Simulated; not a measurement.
# Cs2Cu4Br6, r2SCAN: a self-consistent calculation at fixed positions

Program: an electronic-structure code (development build), plane waves with its own PAW datasets. The cell is strained, with displaced atoms. It was generated, and needn't be a real material.

## Input

Lengths are in Å, energies in eV and positions fractional. Keys for the starting density, mixing and convergence are left out.

```yaml
crystal:
  lattice:
    - [5.026437, 5.909779, -0.041543]
    - [5.205785, -6.053156, 0.002748]
    - [0.022847, 0.020851, -5.794696]
  atoms:
    - { symbol: Cs, position: [0.660175, 0.335723, 0.750792] }
    - { symbol: Cs, position: [0.329618, 0.672415, 0.262494] }
    - { symbol: Cu, position: [0.834626, 0.841322, 0.026424] }
    - { symbol: Cu, position: [0.142023, 0.139922, 0.509743] }
    - { symbol: Cu, position: [0.156291, 0.132425, 0.039927] }
    - { symbol: Cu, position: [0.853855, 0.82091, 0.449796] }
    - { symbol: Br, position: [0.103051, 0.896869, 0.785714] }
    - { symbol: Br, position: [0.894179, 0.11208, 0.214161] }
    - { symbol: Br, position: [0.615125, 0.833148, 0.771326] }
    - { symbol: Br, position: [0.413616, 0.15302, 0.236254] }
    - { symbol: Br, position: [0.851652, 0.59345, 0.244134] }
    - { symbol: Br, position: [0.16983, 0.396071, 0.771112] }
kpoints:
  mp_grid: { grid: [3, 3, 3], shift: [0.0, 0.5, 0.0] }
magnetization:
  spin_polarized: false
scf:
  occupations: { method: fermi_dirac }
  lower_state_search: "off"
hamiltonian:
  pseudopotentials: { kind: paw }
  xc: r2scan
basis:
  ecutwfc: 500
```

## Result

- Free energy: -54664.3837 eV per cell, -4555.3653 eV per atom (its zero depends on the PAW datasets)
- Energy extrapolated to zero smearing: -54664.3837 eV per cell
- Valence electrons: 136
- k-points at the start of the run: 14
- Spin: not polarised

Electrons near each atom are the smooth valence density's integral over a sphere (radii in Å: Cs 1.40, Cu 1.40, Br 1.40). The spheres may overlap, only waves up to 11 Å⁻¹ are summed, and the values aren't ionic charges.

| Atom | Electrons |
|---|---|
| Cs 1 | 6.68 |
| Cs 2 | 6.67 |
| Cu 3 | 18.83 |
| Cu 4 | 18.35 |
| Cu 5 | 18.83 |
| Cu 6 | 18.56 |
| Br 7 | 6.23 |
| Br 8 | 6.30 |
| Br 9 | 6.19 |
| Br 10 | 6.19 |
| Br 11 | 6.31 |
| Br 12 | 6.14 |

Long-wave Fourier components of the smooth valence density, as its integral over the cell times exp(-iG·r), in electrons:

| h k l | d, Å | Re | Im |
|---|---|---|---|
| 0 1 0 | 7.887 | 40.4 | 4.08 |
| 1 0 0 | 7.664 | 40.6 | 1.07 |
| 1 -1 0 | 5.979 | 67.1 | -6.13 |
| 0 0 1 | 5.794 | 4.32 | -11.6 |
| 1 1 0 | 5.114 | -20.5 | -2.17 |
| 0 1 1 | 4.672 | 9.85 | -6.34 |
| 0 1 -1 | 4.667 | -1.46 | 6.09 |
| 1 0 1 | 4.646 | 1.52 | -5.20 |
| 1 0 -1 | 4.598 | -4.17 | 7.83 |
| 1 -1 1 | 4.177 | -1.34 | -5.83 |
| 1 -1 -1 | 4.146 | 3.56 | 9.91 |
| 0 2 0 | 3.944 | -25.0 | -4.62 |
| 1 1 1 | 3.849 | 2.82 | 5.55 |
| 2 0 0 | 3.832 | -24.6 | -1.26 |

This state isn't known to be the ground state.
